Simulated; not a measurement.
# KCd2S4Sb, r2SCAN: a self-consistent calculation at fixed positions

Program: an electronic-structure code (development build), plane waves with its own PAW datasets. The cell is a known structure type with other elements put in, at an estimated volume. It was generated, and needn't be a real material.

## Input

Lengths are in Å, energies in eV and positions fractional. Keys for the starting density, mixing and convergence are left out.

```yaml
crystal:
  lattice:
    - [-3.484157, 3.484157, 4.269433]
    - [3.484157, -3.484157, 4.269433]
    - [3.484157, 3.484157, -4.269433]
  atoms:
    - { symbol: K, position: [0.0, 0.0, 0.0] }
    - { symbol: Cd, position: [0.75, 0.25, 0.5] }
    - { symbol: Cd, position: [0.25, 0.75, 0.5] }
    - { symbol: S, position: [0.857, 0.459, 0.0] }
    - { symbol: S, position: [0.541, 0.541, 0.398] }
    - { symbol: S, position: [0.459, 0.857, 0.0] }
    - { symbol: S, position: [0.143, 0.143, 0.602] }
    - { symbol: Sb, position: [0.5, 0.5, 0.0] }
kpoints:
  mp_grid: { grid: [4, 4, 4], shift: [0.0, 0.0, 0.0] }
magnetization:
  spin_polarized: false
scf:
  occupations: { method: fermi_dirac, width: 0.0418 }
  lower_state_search: "off"
hamiltonian:
  pseudopotentials: { kind: paw }
  xc: r2scan
basis:
  ecutwfc: 500
```

## Result

- Free energy: -28204.9228 eV per cell, -3525.6153 eV per atom (its zero depends on the PAW datasets)
- Energy extrapolated to zero smearing: -28204.9168 eV per cell
- Valence electrons: 88
- k-points at the start of the run: 13
- Spin: not polarised

Electrons near each atom are the smooth valence density's integral over a sphere (radii in Å: K 1.40, Cd 1.40, S 1.32, Sb 1.40). The spheres may overlap, only waves up to 11 Å⁻¹ are summed, and the values aren't ionic charges.

| Atom | Electrons |
|---|---|
| K 1 | 7.83 |
| Cd 2 | 18.63 |
| Cd 3 | 18.63 |
| S 4 | 5.39 |
| S 5 | 5.39 |
| S 6 | 5.39 |
| S 7 | 5.39 |
| Sb 8 | 13.30 |

Long-wave Fourier components of the smooth valence density, as its integral over the cell times exp(-iG·r), in electrons:

| h k l | d, Å | Re | Im |
|---|---|---|---|
| 0 1 0 | 5.399 | -8.28 | 0.00 |
| 0 1 -1 | 5.399 | -8.28 | 0.00 |
| 1 0 0 | 5.399 | -8.28 | 0.00 |
| 1 0 -1 | 5.399 | -8.28 | 0.00 |
| 0 0 1 | 4.927 | -13.2 | 0.00 |
| 1 -1 0 | 4.927 | -13.2 | 0.00 |
| 1 1 -1 | 4.269 | -21.2 | 0.00 |
| 1 -1 1 | 3.484 | 34.1 | 0.00 |
| 1 -1 -1 | 3.484 | 34.1 | 0.00 |
| 0 2 -1 | 3.227 | 42.3 | 9.86 |
| 1 1 0 | 3.227 | 42.3 | -9.86 |
| 1 1 -2 | 3.227 | 42.3 | -9.86 |
| 2 0 -1 | 3.227 | 42.3 | 9.86 |
| 0 1 1 | 2.928 | -2.33 | 4.92 |

This state isn't known to be the ground state.
